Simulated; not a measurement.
# NiS2, PBE with spin-orbit coupling: a self-consistent calculation at fixed positions

Program: an electronic-structure code (development build), plane waves with its own PAW datasets. The cell is a known structure type with other elements put in, at an estimated volume. It was generated, and needn't be a real material.

## Input

Lengths are in Å, energies in eV and positions fractional. Keys for the starting density, mixing and convergence are left out.

```yaml
crystal:
  lattice:
    - [1.535814, -2.660108, 0.0]
    - [-1.535814, 0.886699, 5.97801]
    - [-1.535814, -2.660108, 0.0]
  atoms:
    - { symbol: Ni, position: [0.0, 0.0, 0.0], spin: 2, spin_axis: [-0.5, -0.86603, 0.0] }
    - { symbol: S, position: [0.5, 0.75, 0.75] }
    - { symbol: S, position: [0.834, 0.251, 0.583] }
kpoints:
  mp_grid: { grid: [7, 3, 7], shift: [0.5, 0.0, 0.0] }
magnetization:
  noncollinear: true
  spin_orbit: true
scf:
  occupations: { method: cold, width: 0.0565 }
hamiltonian:
  pseudopotentials: { kind: paw_fr }
  xc: pbe
basis:
  ecutwfc: 420
```

## Result

- Free energy: -7643.9238 eV per cell, -2547.9746 eV per atom (its zero depends on the PAW datasets)
- Energy extrapolated to zero smearing: -7643.9243 eV per cell
- Valence electrons: 30
- k-points at the start of the run: 147
- Spin: spinor wavefunctions, with every site's spin moment under 0.01 μB

Electrons near each atom are the smooth valence density's integral over a sphere (radii in Å: Ni 1.38, S 1.32). The spheres may overlap, only waves up to 11 Å⁻¹ are summed, and the values aren't ionic charges.

| Atom | Electrons |
|---|---|
| Ni 1 | 18.01 |
| S 2 | 5.22 |
| S 3 | 5.21 |

Long-wave Fourier components of the smooth valence density, as its integral over the cell times exp(-iG·r), in electrons:

| h k l | d, Å | Re | Im |
|---|---|---|---|
| 0 1 0 | 5.978 | 16.5 | 0.00 |
| 0 2 0 | 2.989 | 8.50 | 0.03 |
| 1 0 1 | 2.631 | 10.9 | -2.94 |
| 0 0 1 | 2.631 | 10.9 | 2.94 |
| 1 -1 0 | 2.631 | 10.9 | 2.93 |
| 0 1 1 | 2.550 | 11.5 | 1.58 |
| 1 0 0 | 2.550 | 11.5 | 1.57 |
| 1 -1 1 | 2.550 | 11.5 | -1.58 |
| 1 1 1 | 2.288 | 12.2 | 1.16 |
| 0 1 -1 | 2.288 | 12.2 | 1.16 |
| 1 -2 0 | 2.288 | 12.2 | -1.16 |
| 0 2 1 | 2.137 | 11.9 | -1.59 |
| 1 1 0 | 2.137 | 11.9 | -1.58 |
| 1 -2 1 | 2.137 | 11.9 | 1.59 |

This state isn't known to be the ground state.
